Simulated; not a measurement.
# DyB6, r2SCAN +U: a self-consistent calculation at fixed positions

Program: an electronic-structure code (development build), plane waves with its own PAW datasets. The cell is a known structure type with other elements put in, at an estimated volume. It was generated, and needn't be a real material.

## Input

Lengths are in Å, energies in eV and positions fractional. Keys for the starting density, mixing and convergence are left out.

```yaml
crystal:
  lattice:
    - [4.10073843, 0.0, 0.0]
    - [0.0, 4.10073843, 0.0]
    - [0.0, 0.0, 4.10073843]
  atoms:
    - { symbol: Dy, position: [0.0, 0.0, 0.0], spin: 5.0 }
    - { symbol: B, position: [0.5, 0.5, 0.207], spin: 0.0 }
    - { symbol: B, position: [0.5, 0.5, 0.793], spin: 0.0 }
    - { symbol: B, position: [0.207, 0.5, 0.5], spin: 0.0 }
    - { symbol: B, position: [0.793, 0.5, 0.5], spin: 0.0 }
    - { symbol: B, position: [0.5, 0.207, 0.5], spin: 0.0 }
    - { symbol: B, position: [0.5, 0.793, 0.5], spin: 0.0 }
kpoints:
  mp_grid: { grid: [5, 5, 5], shift: [0.5, 0.5, 0.5] }
magnetization:
  spin_polarized: true
scf:
  occupations: { method: methfessel_paxton, width: 0.0254 }
hamiltonian:
  pseudopotentials: { kind: paw }
  xc: r2scan
  hubbard:
    projectors: all-electron-ortho-atomic
    sites: [{ species: Dy, l: f, u_eff: 4.9 }]
basis:
  ecutwfc: 500
```

## Result

- Free energy: -11560.3173 eV per cell, -1651.4739 eV per atom (its zero depends on the PAW datasets)
- Energy extrapolated to zero smearing: -11560.3171 eV per cell
- Valence electrons: 38
- k-points at the start of the run: 63 (the crystal's symmetry wasn't imposed)
- Spin: collinear
- Total spin moment of the cell: about 4.6 μB

Electrons near each atom are the smooth valence density's integral over a sphere (radii in Å: Dy 1.40, B 1.15). The spheres may overlap, only waves up to 11 Å⁻¹ are summed, and the values aren't ionic charges. The spin moments are the program's own, from other spheres that don't overlap.

| Atom | Electrons | Spin moment, μB |
|---|---|---|
| Dy 1 | 17.73 | 4.50 |
| B 2 | 3.75 | 0.00 |
| B 3 | 3.75 | 0.00 |
| B 4 | 3.75 | 0.00 |
| B 5 | 3.75 | 0.00 |
| B 6 | 3.75 | 0.00 |
| B 7 | 3.75 | 0.00 |

Eigenvalues of the Hubbard occupation matrices (spin up; spin down):

- Dy 1 4f: 1.00 1.00 1.00 1.00 1.00 1.00 1.00; 0.00 0.00 0.00 0.00 0.55 0.99 1.00

Long-wave Fourier components of the smooth valence density, as its integral over the cell times exp(-iG·r), in electrons:

| h k l | d, Å | Re | Im |
|---|---|---|---|
| 0 0 1 | 4.101 | 8.03 | 0.00 |
| 0 1 0 | 4.101 | 8.03 | 0.00 |
| 1 0 0 | 4.101 | 8.03 | 0.00 |
| 0 1 1 | 2.900 | 13.6 | 0.00 |
| 0 1 -1 | 2.900 | 13.6 | 0.00 |
| 1 0 1 | 2.900 | 13.6 | 0.00 |
| 1 0 -1 | 2.900 | 13.6 | 0.00 |
| 1 1 0 | 2.900 | 13.6 | 0.00 |
| 1 -1 0 | 2.900 | 13.6 | 0.00 |
| 1 1 1 | 2.368 | 12.0 | 0.00 |
| 1 1 -1 | 2.368 | 12.0 | 0.00 |
| 1 -1 1 | 2.368 | 12.0 | 0.00 |
| 1 -1 -1 | 2.368 | 12.0 | 0.00 |
| 0 0 2 | 2.050 | 10.3 | 0.00 |

This state isn't known to be the ground state. An open f shell has many self-consistent states, and a run often ends in a higher one.
